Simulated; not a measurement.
# S4Cu4Hg4Pd4, PBE: a self-consistent calculation at fixed positions

Program: an electronic-structure code (development build), plane waves with its own PAW datasets. The cell is a known structure type with other elements put in, then strained and with its atoms displaced. It was generated, and needn't be a real material.

## Input

Lengths are in Å, energies in eV and positions fractional. Keys for the starting density, mixing and convergence are left out.

```yaml
crystal:
  lattice:
    - [6.552767, -0.026783, -0.011661]
    - [-0.031117, 7.521722, -0.004635]
    - [-0.011353, -0.003884, 6.301535]
  atoms:
    - { symbol: S, position: [0.09555, 0.154934, 0.297423] }
    - { symbol: S, position: [0.888112, 0.822336, 0.802047] }
    - { symbol: S, position: [0.378576, 0.68362, 0.802707] }
    - { symbol: S, position: [0.642262, 0.352785, 0.29579] }
    - { symbol: Cu, position: [0.425219, 0.147398, 0.414712] }
    - { symbol: Cu, position: [0.579088, 0.859307, 0.890701] }
    - { symbol: Cu, position: [0.084388, 0.635071, 0.854507] }
    - { symbol: Cu, position: [0.924993, 0.356441, 0.374545] }
    - { symbol: Hg, position: [0.041894, 0.034448, 0.003999] }
    - { symbol: Hg, position: [0.962631, 0.955389, 0.516616] }
    - { symbol: Hg, position: [0.481437, 0.556953, 0.477209] }
    - { symbol: Hg, position: [0.491292, 0.432736, 0.951457] }
    - { symbol: Pd, position: [0.433863, 0.129148, 0.762245] }
    - { symbol: Pd, position: [0.612625, 0.875105, 0.249805] }
    - { symbol: Pd, position: [0.088704, 0.627446, 0.241515] }
    - { symbol: Pd, position: [0.897267, 0.37117, 0.766639] }
kpoints:
  mp_grid: { grid: [3, 3, 3], shift: [0.0, 0.0, 0.5] }
magnetization:
  spin_polarized: false
scf:
  occupations: { method: fermi_dirac }
  lower_state_search: "off"
hamiltonian:
  pseudopotentials: { kind: paw }
  xc: pbe
basis:
  ecutwfc: 420
```

## Result

- Free energy: -113241.4171 eV per cell, -7077.5886 eV per atom (its zero depends on the PAW datasets)
- Energy extrapolated to zero smearing: -113241.3121 eV per cell
- Valence electrons: 252
- k-points at the start of the run: 14
- Spin: not polarised

Electrons near each atom are the smooth valence density's integral over a sphere (radii in Å: S 1.32, Cu 1.40, Hg 1.40, Pd 1.40). The spheres may overlap, only waves up to 11 Å⁻¹ are summed, and the values aren't ionic charges.

| Atom | Electrons |
|---|---|
| S 1 | 6.27 |
| S 2 | 6.28 |
| S 3 | 6.21 |
| S 4 | 6.01 |
| Cu 5 | 18.90 |
| Cu 6 | 19.48 |
| Cu 7 | 19.55 |
| Cu 8 | 19.59 |
| Hg 9 | 18.99 |
| Hg 10 | 19.01 |
| Hg 11 | 18.82 |
| Hg 12 | 18.83 |
| Pd 13 | 17.37 |
| Pd 14 | 17.20 |
| Pd 15 | 17.14 |
| Pd 16 | 17.17 |

Long-wave Fourier components of the smooth valence density, as its integral over the cell times exp(-iG·r), in electrons:

| h k l | d, Å | Re | Im |
|---|---|---|---|
| 0 1 0 | 7.521 | 0.89 | -0.51 |
| 1 0 0 | 6.553 | -0.60 | 2.02 |
| 0 0 1 | 6.301 | 0.43 | 7.62 |
| 1 -1 0 | 4.961 | -5.43 | 1.17 |
| 1 1 0 | 4.921 | -4.92 | 8.02 |
| 0 1 -1 | 4.833 | 3.85 | 22.7 |
| 0 1 1 | 4.827 | -2.63 | 21.2 |
| 1 0 -1 | 4.550 | -1.82 | 0.86 |
| 1 0 1 | 4.534 | 3.46 | -10.7 |
| 1 -1 -1 | 3.901 | -11.8 | 9.31 |
| 1 -1 1 | 3.894 | 9.22 | 3.58 |
| 1 1 -1 | 3.885 | 2.66 | 5.33 |
| 1 1 1 | 3.872 | -5.98 | 9.15 |
| 0 2 0 | 3.761 | 24.4 | 3.27 |

This state isn't known to be the ground state.
